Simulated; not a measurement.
# H4P2O8Cs2, a composed functional: a self-consistent calculation at fixed positions

Program: an electronic-structure code (development build), plane waves with its own PAW datasets. The cell is strained, with displaced atoms. It was generated, and needn't be a real material.

## Input

Lengths are in Å, energies in eV and positions fractional. Keys for the starting density, mixing and convergence are left out.

```yaml
crystal:
  lattice:
    - [8.213731, -0.11373, -0.168212]
    - [-0.091663, 6.38169, 0.035498]
    - [-1.643869, 0.047302, 4.566939]
  atoms:
    - { symbol: H, position: [0.355211, 0.758711, 0.188901] }
    - { symbol: H, position: [0.654121, 0.24677, 0.824912] }
    - { symbol: P, position: [0.232248, 0.761856, 0.5325] }
    - { symbol: P, position: [0.765788, 0.272621, 0.475277] }
    - { symbol: H, position: [0.998772, 0.491984, 0.480526] }
    - { symbol: H, position: [0.006614, 0.001587, 0.5085] }
    - { symbol: O, position: [0.328604, 0.754318, 0.861382] }
    - { symbol: O, position: [0.676143, 0.260301, 0.156165] }
    - { symbol: O, position: [0.393544, 0.748984, 0.3972] }
    - { symbol: O, position: [0.601818, 0.232724, 0.604639] }
    - { symbol: Cs, position: [0.263173, 0.255889, 0.040124] }
    - { symbol: Cs, position: [0.726573, 0.744971, 0.971757] }
    - { symbol: O, position: [0.128797, 0.93846, 0.417356] }
    - { symbol: O, position: [0.882955, 0.442059, 0.598754] }
    - { symbol: O, position: [0.133553, 0.552812, 0.425946] }
    - { symbol: O, position: [0.863507, 0.048758, 0.561265] }
kpoints:
  mp_grid: { grid: [3, 3, 4], shift: [0.0, 0.0, 0.0] }
magnetization:
  spin_polarized: false
scf:
  occupations: { method: fermi_dirac }
  lower_state_search: "off"
hamiltonian:
  pseudopotentials: { kind: paw }
  xc: { exchange: rpw86, correlation: vwn5 }
basis:
  ecutwfc: 420
```

## Result

- Free energy: -17869.9162 eV per cell, -1116.8698 eV per atom (its zero depends on the PAW datasets)
- Energy extrapolated to zero smearing: -17869.9162 eV per cell
- Valence electrons: 80
- k-points at the start of the run: 19
- Spin: not polarised

Electrons near each atom are the smooth valence density's integral over a sphere (radii in Å: H 0.66, P 1.39, O 0.95, Cs 1.40). The spheres may overlap, only waves up to 11 Å⁻¹ are summed, and the values aren't ionic charges.

| Atom | Electrons |
|---|---|
| H 1 | 1.14 |
| H 2 | 0.99 |
| P 3 | 10.00 |
| P 4 | 9.79 |
| H 5 | 0.66 |
| H 6 | 0.62 |
| O 7 | 5.95 |
| O 8 | 6.00 |
| O 9 | 6.00 |
| O 10 | 5.93 |
| Cs 11 | 6.68 |
| Cs 12 | 6.68 |
| O 13 | 6.08 |
| O 14 | 6.07 |
| O 15 | 5.95 |
| O 16 | 5.84 |

Long-wave Fourier components of the smooth valence density, as its integral over the cell times exp(-iG·r), in electrons:

| h k l | d, Å | Re | Im |
|---|---|---|---|
| 1 0 0 | 7.670 | 1.18 | -0.34 |
| 0 1 0 | 6.380 | -0.23 | 0.32 |
| 1 -1 0 | 4.960 | -18.4 | 0.46 |
| 1 1 0 | 4.851 | 17.0 | -0.34 |
| 1 0 -1 | 4.708 | -6.78 | -0.07 |
| 0 0 1 | 4.532 | -16.8 | -0.57 |
| 2 0 0 | 3.835 | -16.6 | -0.38 |
| 1 -1 -1 | 3.834 | 17.5 | 0.83 |
| 1 1 -1 | 3.744 | -16.5 | -0.34 |
| 0 1 1 | 3.713 | -1.36 | 0.01 |
| 0 1 -1 | 3.677 | -0.84 | 0.38 |
| 2 0 -1 | 3.639 | -0.98 | -1.09 |
| 1 0 1 | 3.405 | -15.8 | 0.20 |
| 2 -1 0 | 3.320 | 9.13 | 0.02 |

This state isn't known to be the ground state.
